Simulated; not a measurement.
# Cl7Mn2Rb3Co, PBE: a self-consistent calculation at fixed positions

Program: an electronic-structure code (development build), plane waves with its own PAW datasets. The cell is a crystal's, with a point defect. It was generated, and needn't be a real material.

## Input

Lengths are in Å, energies in eV and positions fractional. Keys for the starting density, mixing and convergence are left out.

```yaml
crystal:
  lattice:
    - [0.011301, 5.111686, -0.014013]
    - [5.190053, 0.011301, 0.006955]
    - [2.582676, 2.59776, -13.491981]
  atoms:
    - { symbol: Cl, position: [0.995945, 0.001044, 0.007407] }
    - { symbol: Mn, position: [0.400325, 0.398249, 0.210372], spin: 4.5 }
    - { symbol: Mn, position: [0.598548, 0.597883, 0.796763], spin: 4.5 }
    - { symbol: Cl, position: [0.584231, 0.101592, 0.81872] }
    - { symbol: Cl, position: [0.073882, 0.59489, 0.815621] }
    - { symbol: Cl, position: [0.401991, 0.906951, 0.188651] }
    - { symbol: Cl, position: [0.878433, 0.415214, 0.191543] }
    - { symbol: Cl, position: [0.31427, 0.294347, 0.394188] }
    - { symbol: Cl, position: [0.683052, 0.67963, 0.606155] }
    - { symbol: Rb, position: [0.488056, 0.499919, 0.999641] }
    - { symbol: Rb, position: [0.175844, 0.203776, 0.634738] }
    - { symbol: Rb, position: [0.832975, 0.825983, 0.358304] }
    - { symbol: Co, position: [0.275454, 0.809884, 0.475614], spin: 3.0 }
kpoints:
  mp_grid: { grid: [4, 4, 2], shift: [0.0, 0.5, 0.0] }
magnetization:
  spin_polarized: true
scf:
  occupations: { method: fermi_dirac }
hamiltonian:
  pseudopotentials: { kind: paw }
  xc: pbe
total_charge: -1
basis:
  ecutwfc: 420
```

## Result

- Free energy: -30286.8791 eV per cell, -2329.7599 eV per atom (its zero depends on the PAW datasets)
- Energy extrapolated to zero smearing: -30286.7664 eV per cell
- Valence electrons: 124
- k-points at the start of the run: 16
- Spin: collinear
- Total spin moment of the cell: about 6.9 μB

Electrons near each atom are the smooth valence density's integral over a sphere (radii in Å: Cl 1.28, Mn 1.40, Rb 1.40, Co 1.39). The spheres may overlap, only waves up to 11 Å⁻¹ are summed, and the values aren't ionic charges. The spin moments are the program's own, from other spheres that don't overlap.

| Atom | Electrons | Spin moment, μB |
|---|---|---|
| Cl 1 | 6.21 | 0.01 |
| Mn 2 | 13.97 | 3.96 |
| Mn 3 | 13.93 | 4.04 |
| Cl 4 | 6.23 | 0.06 |
| Cl 5 | 6.24 | 0.05 |
| Cl 6 | 6.22 | 0.06 |
| Cl 7 | 6.25 | 0.06 |
| Cl 8 | 6.24 | -0.01 |
| Cl 9 | 6.20 | 0.00 |
| Rb 10 | 7.50 | 0.04 |
| Rb 11 | 7.47 | -0.01 |
| Rb 12 | 7.50 | -0.02 |
| Co 13 | 16.07 | -1.95 |

Long-wave Fourier components of the smooth valence density, as its integral over the cell times exp(-iG·r), in electrons:

| h k l | d, Å | Re | Im |
|---|---|---|---|
| 0 0 1 | 13.488 | -4.36 | -3.49 |
| 0 0 2 | 6.744 | -11.2 | 5.93 |
| 0 1 0 | 5.099 | -15.1 | 13.2 |
| 0 1 1 | 5.094 | -20.8 | -15.7 |
| 1 0 1 | 5.027 | -18.3 | 15.9 |
| 1 0 0 | 5.017 | -22.4 | -14.6 |
| 0 1 -1 | 4.500 | -2.25 | -10.2 |
| 0 0 3 | 4.496 | -24.4 | -3.95 |
| 0 1 2 | 4.490 | 7.67 | 15.0 |
| 1 0 2 | 4.454 | 8.17 | -16.1 |
| 1 0 -1 | 4.434 | 9.17 | 14.5 |
| 0 1 -2 | 3.745 | 31.0 | 10.5 |
| 0 1 3 | 3.735 | 22.8 | -16.8 |
| 1 0 3 | 3.721 | 18.0 | 10.1 |

This state isn't known to be the ground state.
